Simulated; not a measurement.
# Se2CrAg, PBE +U: a self-consistent calculation at fixed positions

Program: an electronic-structure code (development build), plane waves with its own PAW datasets. The cell is strained, with displaced atoms. It was generated, and needn't be a real material.

## Input

Lengths are in Å, energies in eV and positions fractional. Keys for the starting density, mixing and convergence are left out.

```yaml
crystal:
  lattice:
    - [3.689127, 0.00728, -0.149346]
    - [-1.838259, 3.037766, 0.029]
    - [-2.128664, 0.909094, 7.29634]
  atoms:
    - { symbol: Se, position: [0.122805, 0.84347, 0.420892] }
    - { symbol: Cr, position: [0.729976, 0.264977, 0.192275], spin: 3.0 }
    - { symbol: Ag, position: [0.283595, 0.737337, 0.805544] }
    - { symbol: Se, position: [0.038059, 0.01746, 0.007405] }
kpoints:
  mp_grid: { grid: [6, 6, 3], shift: [0.0, 0.0, 0.0] }
magnetization:
  spin_polarized: true
scf:
  occupations: { method: gaussian, width: 0.2179 }
hamiltonian:
  pseudopotentials: { kind: paw }
  xc: pbe
  hubbard:
    projectors: all-electron-ortho-atomic
    sites: [{ species: Cr, l: d, u_eff: 5.16 }]
    double_counting: amf
basis:
  ecutwfc: 420
```

## Result

- Free energy: -21908.4273 eV per cell, -5477.1068 eV per atom (its zero depends on the PAW datasets)
- Energy extrapolated to zero smearing: -21908.4128 eV per cell
- Valence electrons: 65
- k-points at the start of the run: 56
- Spin: collinear
- Total spin moment of the cell: about 0.8 μB

Electrons near each atom are the smooth valence density's integral over a sphere (radii in Å: Se 1.40, Cr 1.40, Ag 1.40). The spheres may overlap, only waves up to 11 Å⁻¹ are summed, and the values aren't ionic charges. The spin moments are the program's own, from other spheres that don't overlap.

| Atom | Electrons | Spin moment, μB |
|---|---|---|
| Se 1 | 14.97 | 0.24 |
| Cr 2 | 13.32 | 0.20 |
| Ag 3 | 18.12 | 0.04 |
| Se 4 | 15.45 | 0.07 |

Eigenvalues of the Hubbard occupation matrices (spin up; spin down):

- Cr 2 3d: 0.09 0.21 0.28 0.97 0.99; 0.05 0.10 0.43 0.76 0.97

Long-wave Fourier components of the smooth valence density, as its integral over the cell times exp(-iG·r), in electrons:

| h k l | d, Å | Re | Im |
|---|---|---|---|
| 0 0 1 | 7.217 | 12.3 | -3.30 |
| 0 0 2 | 3.608 | 0.06 | 11.2 |
| 1 -1 -1 | 3.136 | 16.1 | 11.2 |
| 1 0 -1 | 3.096 | -14.4 | 8.89 |
| 1 0 0 | 3.083 | 14.8 | -13.5 |
| 0 1 0 | 3.023 | 15.0 | 11.2 |
| 1 -1 0 | 2.978 | -12.3 | -10.5 |
| 0 1 1 | 2.905 | -11.1 | -11.4 |
| 1 -1 -2 | 2.785 | 19.5 | -3.88 |
| 0 1 -1 | 2.684 | 19.5 | -4.32 |
| 1 0 -2 | 2.656 | -2.29 | -8.17 |
| 1 0 1 | 2.630 | 17.1 | -2.20 |
| 1 -1 1 | 2.483 | -4.56 | 5.44 |
| 0 1 2 | 2.455 | -5.50 | 4.51 |

This state isn't known to be the ground state.
